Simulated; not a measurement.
# F6CaPb, PBE: a self-consistent calculation at fixed positions

Program: an electronic-structure code (development build), plane waves with its own PAW datasets. The cell is disordered. It was generated, and needn't be a real material.

## Input

Lengths are in Å, energies in eV and positions fractional. Keys for the starting density, mixing and convergence are left out.

```yaml
crystal:
  lattice:
    - [5.71352, -0.493028, -0.093828]
    - [-1.465829, 6.325495, 0.073769]
    - [0.886829, -0.294455, 4.525994]
  atoms:
    - { symbol: F, position: [0.944396, 0.258699, 0.259385] }
    - { symbol: F, position: [0.240794, 0.445005, 0.947784] }
    - { symbol: F, position: [0.817366, 0.336975, 0.88813] }
    - { symbol: F, position: [0.458204, 0.232344, 0.771327] }
    - { symbol: F, position: [0.231776, 0.098174, 0.343293] }
    - { symbol: F, position: [0.557394, 0.014942, 0.128347] }
    - { symbol: Ca, position: [0.605355, 0.609382, 0.386021] }
    - { symbol: Pb, position: [0.128752, 0.825242, 0.822327] }
kpoints:
  mp_grid: { grid: [4, 3, 4], shift: [0.0, 0.5, 0.0] }
magnetization:
  spin_polarized: false
scf:
  occupations: { method: fermi_dirac }
hamiltonian:
  pseudopotentials: { kind: paw }
  xc: pbe
basis:
  ecutwfc: 420
```

## Result

- Free energy: -18563.9027 eV per cell, -2320.4878 eV per atom (its zero depends on the PAW datasets)
- Energy extrapolated to zero smearing: -18563.7766 eV per cell
- Valence electrons: 66
- k-points at the start of the run: 26
- Spin: not polarised

Electrons near each atom are the smooth valence density's integral over a sphere (radii in Å: F 0.96, Ca 1.40, Pb 1.40). The spheres may overlap, only waves up to 11 Å⁻¹ are summed, and the values aren't ionic charges.

| Atom | Electrons |
|---|---|
| F 1 | 6.42 |
| F 2 | 6.51 |
| F 3 | 6.44 |
| F 4 | 6.48 |
| F 5 | 6.48 |
| F 6 | 6.49 |
| Ca 7 | 8.08 |
| Pb 8 | 11.63 |

Long-wave Fourier components of the smooth valence density, as its integral over the cell times exp(-iG·r), in electrons:

| h k l | d, Å | Re | Im |
|---|---|---|---|
| 0 1 0 | 6.171 | 1.81 | -10.8 |
| 1 0 0 | 5.385 | -1.05 | -7.49 |
| 1 -1 0 | 4.833 | -4.29 | -7.64 |
| 0 0 1 | 4.542 | 11.4 | 0.62 |
| 1 0 1 | 3.783 | 10.3 | -0.11 |
| 0 1 -1 | 3.732 | 3.05 | 0.40 |
| 1 -1 1 | 3.645 | 0.10 | -2.35 |
| 0 1 1 | 3.588 | -4.51 | -8.56 |
| 1 1 0 | 3.565 | 2.03 | -5.70 |
| 1 0 -1 | 3.227 | -3.38 | -4.73 |
| 1 -2 0 | 3.106 | -11.2 | -16.0 |
| 0 2 0 | 3.086 | -5.04 | 2.17 |
| 1 -1 -1 | 3.053 | -26.7 | 8.74 |
| 1 1 1 | 2.923 | -16.3 | 20.3 |

This state isn't known to be the ground state.
